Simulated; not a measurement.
# SbF2, PBE: a self-consistent calculation at fixed positions

Program: an electronic-structure code (development build), plane waves with its own PAW datasets. The system is an isolated atom, molecule or cluster in a periodic box.

## Input

Lengths are in Å, energies in eV and positions fractional. Keys for the starting density, mixing and convergence are left out.

```yaml
crystal:
  lattice:
    - [13.241259, 0.0, 0.0]
    - [0.0, 14.745965, 0.0]
    - [0.0, 0.0, 12.142512]
  atoms:
    - { symbol: Sb, position: [0.495848042, 0.497350433, 0.501022677] }
    - { symbol: F, position: [0.430112396, 0.613777068, 0.530967759] }
    - { symbol: F, position: [0.569887604, 0.386222932, 0.469032241] }
kpoints:
  mp_grid: { grid: [1, 1, 1], shift: [0.0, 0.0, 0.0] }
magnetization:
  spin_polarized: false
scf:
  occupations: { method: fermi_dirac, width: 0.0284 }
  lower_state_search: "off"
hamiltonian:
  pseudopotentials: { kind: paw }
  xc: pbe
total_charge: 1
basis:
  ecutwfc: 420
```

## Result

- Free energy: -8091.6873 eV per cell, -2697.2291 eV per atom (its zero depends on the PAW datasets)
- Energy extrapolated to zero smearing: -8091.6873 eV per cell
- Valence electrons: 28
- k-points at the start of the run: 1
- Spin: not polarised

Electrons near each atom are the smooth valence density's integral over a sphere (radii in Å: Sb 1.40, F 0.96). The spheres may overlap, only waves up to 11 Å⁻¹ are summed, and the values aren't ionic charges.

| Atom | Electrons |
|---|---|
| Sb 1 | 12.85 |
| F 2 | 6.61 |
| F 3 | 6.62 |

Long-wave Fourier components of the smooth valence density, as its integral over the cell times exp(-iG·r), in electrons:

| h k l | d, Å | Re | Im |
|---|---|---|---|
| 0 1 0 | 14.746 | -24.0 | -0.22 |
| 1 0 0 | 13.241 | -26.1 | -0.35 |
| 0 0 1 | 12.143 | -27.1 | 0.09 |
| 1 1 0 | 9.852 | 26.5 | 0.56 |
| 1 -1 0 | 9.852 | 18.6 | 0.13 |
| 0 1 1 | 9.374 | 21.5 | 0.13 |
| 0 1 -1 | 9.374 | 25.0 | 0.30 |
| 1 0 1 | 8.949 | 26.4 | 0.26 |
| 1 0 -1 | 8.949 | 24.1 | 0.43 |
| 1 1 1 | 7.651 | -24.9 | -0.46 |
| 1 1 -1 | 7.651 | -26.3 | -0.63 |
| 1 -1 1 | 7.651 | -20.5 | -0.04 |
| 1 -1 -1 | 7.651 | -15.6 | -0.21 |
| 0 2 0 | 7.373 | 14.4 | 0.42 |

This state isn't known to be the ground state.
